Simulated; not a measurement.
# Gd4Ge3N2, a composed functional: a self-consistent calculation at fixed positions

Program: an electronic-structure code (development build), plane waves with its own PAW datasets. The cell is a known structure type with other elements put in, at an estimated volume. It was generated, and needn't be a real material.

## Input

Lengths are in Å, energies in eV and positions fractional. Keys for the starting density, mixing and convergence are left out.

```yaml
crystal:
  lattice:
    - [0.0, 3.87415202, 0.0]
    - [6.55137455, -1.9370755, 0.0]
    - [0.03242428, 1.9370755, -7.74222215]
  atoms:
    - { symbol: Gd, position: [0.11416, 0.86915, 0.64083] }
    - { symbol: Gd, position: [0.88584, 0.13085, 0.35917] }
    - { symbol: Ge, position: [0.0, 0.0, 0.0] }
    - { symbol: "N", position: [0.2887, 0.9376, 0.3602] }
    - { symbol: "N", position: [0.7113, 0.0624, 0.6398] }
    - { symbol: Ge, position: [0.39381, 0.55982, 0.7722] }
    - { symbol: Ge, position: [0.60619, 0.44018, 0.2278] }
    - { symbol: Gd, position: [0.29206, 0.73251, 0.14839] }
    - { symbol: Gd, position: [0.70794, 0.26749, 0.85161] }
kpoints:
  mp_grid: { grid: [5, 3, 3], shift: [0.5, 0.0, 0.5] }
magnetization:
  spin_polarized: false
scf:
  occupations: { method: fermi_dirac, width: 0.0334 }
  lower_state_search: "off"
hamiltonian:
  pseudopotentials: { kind: paw }
  xc: { exchange: slater, correlation: vwn5 }
basis:
  ecutwfc: 420
```

## Result

- Free energy: -49885.0791 eV per cell, -5542.7866 eV per atom (its zero depends on the PAW datasets)
- Energy extrapolated to zero smearing: -49884.7453 eV per cell
- Valence electrons: 124
- k-points at the start of the run: 23
- Spin: not polarised

Electrons near each atom are the smooth valence density's integral over a sphere (radii in Å: Gd 1.40, Ge 1.40, N 1.02). The spheres may overlap, only waves up to 11 Å⁻¹ are summed, and the values aren't ionic charges.

| Atom | Electrons |
|---|---|
| Gd 1 | 16.07 |
| Gd 2 | 16.07 |
| Ge 3 | 12.98 |
| N 4 | 4.85 |
| N 5 | 4.85 |
| Ge 6 | 12.83 |
| Ge 7 | 12.83 |
| Gd 8 | 16.08 |
| Gd 9 | 16.08 |

Long-wave Fourier components of the smooth valence density, as its integral over the cell times exp(-iG·r), in electrons:

| h k l | d, Å | Re | Im |
|---|---|---|---|
| 0 0 1 | 7.742 | 9.48 | 0.00 |
| 0 1 0 | 6.551 | 15.7 | 0.00 |
| 0 1 1 | 5.011 | -10.1 | 0.00 |
| 0 1 -1 | 4.991 | -11.2 | 0.00 |
| 0 0 2 | 3.871 | -24.1 | 0.00 |
| 1 0 1 | 3.614 | -4.97 | 0.00 |
| 1 -1 0 | 3.614 | -4.97 | 0.00 |
| 1 0 0 | 3.612 | 3.96 | 0.00 |
| 1 -1 1 | 3.612 | 3.96 | 0.00 |
| 0 1 2 | 3.339 | 58.3 | 0.00 |
| 0 1 -2 | 3.327 | -8.37 | 0.00 |
| 0 2 0 | 3.276 | 6.67 | 0.00 |
| 0 2 1 | 3.021 | -5.93 | 0.00 |
| 1 0 2 | 3.017 | -0.10 | 0.00 |

This state isn't known to be the ground state.
